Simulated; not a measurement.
# Na12F11, PBE: a self-consistent calculation at fixed positions

Program: an electronic-structure code (development build), plane waves with its own PAW datasets. The cell is a crystal's, with a point defect. It was generated, and needn't be a real material.

## Input

Lengths are in Å, energies in eV and positions fractional. Keys for the starting density, mixing and convergence are left out.

```yaml
crystal:
  lattice:
    - [0.0, 4.59072762, 4.59072762]
    - [4.59072762, 0.0, 4.59072762]
    - [6.88609143, 6.88609143, 0.0]
  atoms:
    - { symbol: Na, position: [0.0, 0.0, 0.0] }
    - { symbol: Na, position: [0.0, 0.0, 0.333333333] }
    - { symbol: Na, position: [0.002607764, 0.002607764, 0.664928158], spin: 0.1667 }
    - { symbol: Na, position: [0.002607764, 0.497392236, 0.001738509], spin: 0.1667 }
    - { symbol: Na, position: [0.0, 0.5, 0.333333333] }
    - { symbol: Na, position: [0.002607764, 0.497392236, 0.664928158], spin: 0.1667 }
    - { symbol: Na, position: [0.497392236, 0.002607764, 0.001738509], spin: 0.1667 }
    - { symbol: Na, position: [0.5, 0.0, 0.333333333] }
    - { symbol: Na, position: [0.497392236, 0.002607764, 0.664928158], spin: 0.1667 }
    - { symbol: Na, position: [0.497392236, 0.497392236, 0.001738509], spin: 0.1667 }
    - { symbol: Na, position: [0.5, 0.5, 0.333333333] }
    - { symbol: Na, position: [0.5, 0.5, 0.666666667] }
    - { symbol: F, position: [0.25, 0.25, 0.166666667] }
    - { symbol: F, position: [0.25, 0.25, 0.5] }
    - { symbol: F, position: [0.25, 0.25, 0.833333333] }
    - { symbol: F, position: [0.25, 0.75, 0.166666667] }
    - { symbol: F, position: [0.25, 0.75, 0.5] }
    - { symbol: F, position: [0.25, 0.75, 0.833333333] }
    - { symbol: F, position: [0.75, 0.25, 0.166666667] }
    - { symbol: F, position: [0.75, 0.25, 0.5] }
    - { symbol: F, position: [0.75, 0.25, 0.833333333] }
    - { symbol: F, position: [0.75, 0.75, 0.166666667] }
    - { symbol: F, position: [0.75, 0.75, 0.5] }
kpoints:
  mp_grid: { grid: [4, 4, 3], shift: [0.5, 0.5, 0.5] }
magnetization:
  spin_polarized: true
scf:
  occupations: { method: fermi_dirac, width: 0.0181 }
hamiltonian:
  pseudopotentials: { kind: paw }
  xc: pbe
basis:
  ecutwfc: 420
```

## Result

- Free energy: -26756.8351 eV per cell, -1163.3407 eV per atom (its zero depends on the PAW datasets)
- Energy extrapolated to zero smearing: -26756.8351 eV per cell
- Valence electrons: 185
- k-points at the start of the run: 16
- Spin: collinear
- Total spin moment of the cell: about -0.9 μB

Electrons near each atom are the smooth valence density's integral over a sphere (radii in Å: Na 1.40, F 0.96). The spheres may overlap, only waves up to 11 Å⁻¹ are summed, and the values aren't ionic charges. The spin moments are the program's own, from other spheres that don't overlap.

| Atom | Electrons | Spin moment, μB |
|---|---|---|
| Na 1 | 8.49 | 0.00 |
| Na 2 | 8.49 | 0.00 |
| Na 3 | 8.47 | -0.01 |
| Na 4 | 8.47 | -0.01 |
| Na 5 | 8.49 | 0.00 |
| Na 6 | 8.47 | -0.01 |
| Na 7 | 8.47 | -0.01 |
| Na 8 | 8.49 | 0.00 |
| Na 9 | 8.47 | -0.01 |
| Na 10 | 8.47 | -0.01 |
| Na 11 | 8.49 | 0.00 |
| Na 12 | 8.49 | 0.00 |
| F 13 | 6.73 | 0.00 |
| F 14 | 6.73 | 0.00 |
| F 15 | 6.73 | -0.01 |
| F 16 | 6.73 | -0.01 |
| F 17 | 6.73 | -0.01 |
| F 18 | 6.73 | -0.01 |
| F 19 | 6.73 | -0.01 |
| F 20 | 6.73 | -0.01 |
| F 21 | 6.73 | -0.01 |
| F 22 | 6.73 | -0.01 |
| F 23 | 6.73 | -0.01 |

Long-wave Fourier components of the smooth valence density, as its integral over the cell times exp(-iG·r), in electrons:

| h k l | d, Å | Re | Im |
|---|---|---|---|
| 0 0 1 | 7.951 | -3.63 | -6.28 |
| 1 1 1 | 5.622 | 3.58 | 6.20 |
| 0 1 0 | 5.301 | 0.00 | -7.28 |
| 0 1 1 | 5.301 | 5.90 | -3.41 |
| 1 0 0 | 5.301 | 0.00 | -7.28 |
| 1 0 1 | 5.301 | 5.90 | -3.41 |
| 1 1 0 | 4.591 | 6.35 | 0.00 |
| 1 1 2 | 4.591 | -3.53 | 6.11 |
| 0 0 2 | 3.976 | 3.48 | -6.02 |
| 0 1 2 | 3.857 | 5.09 | 2.94 |
| 0 1 -1 | 3.857 | -5.62 | -3.25 |
| 1 0 2 | 3.857 | 5.09 | 2.94 |
| 1 0 -1 | 3.857 | -5.62 | -3.25 |
| 1 1 3 | 3.246 | -5.67 | 0.00 |

This state isn't known to be the ground state.
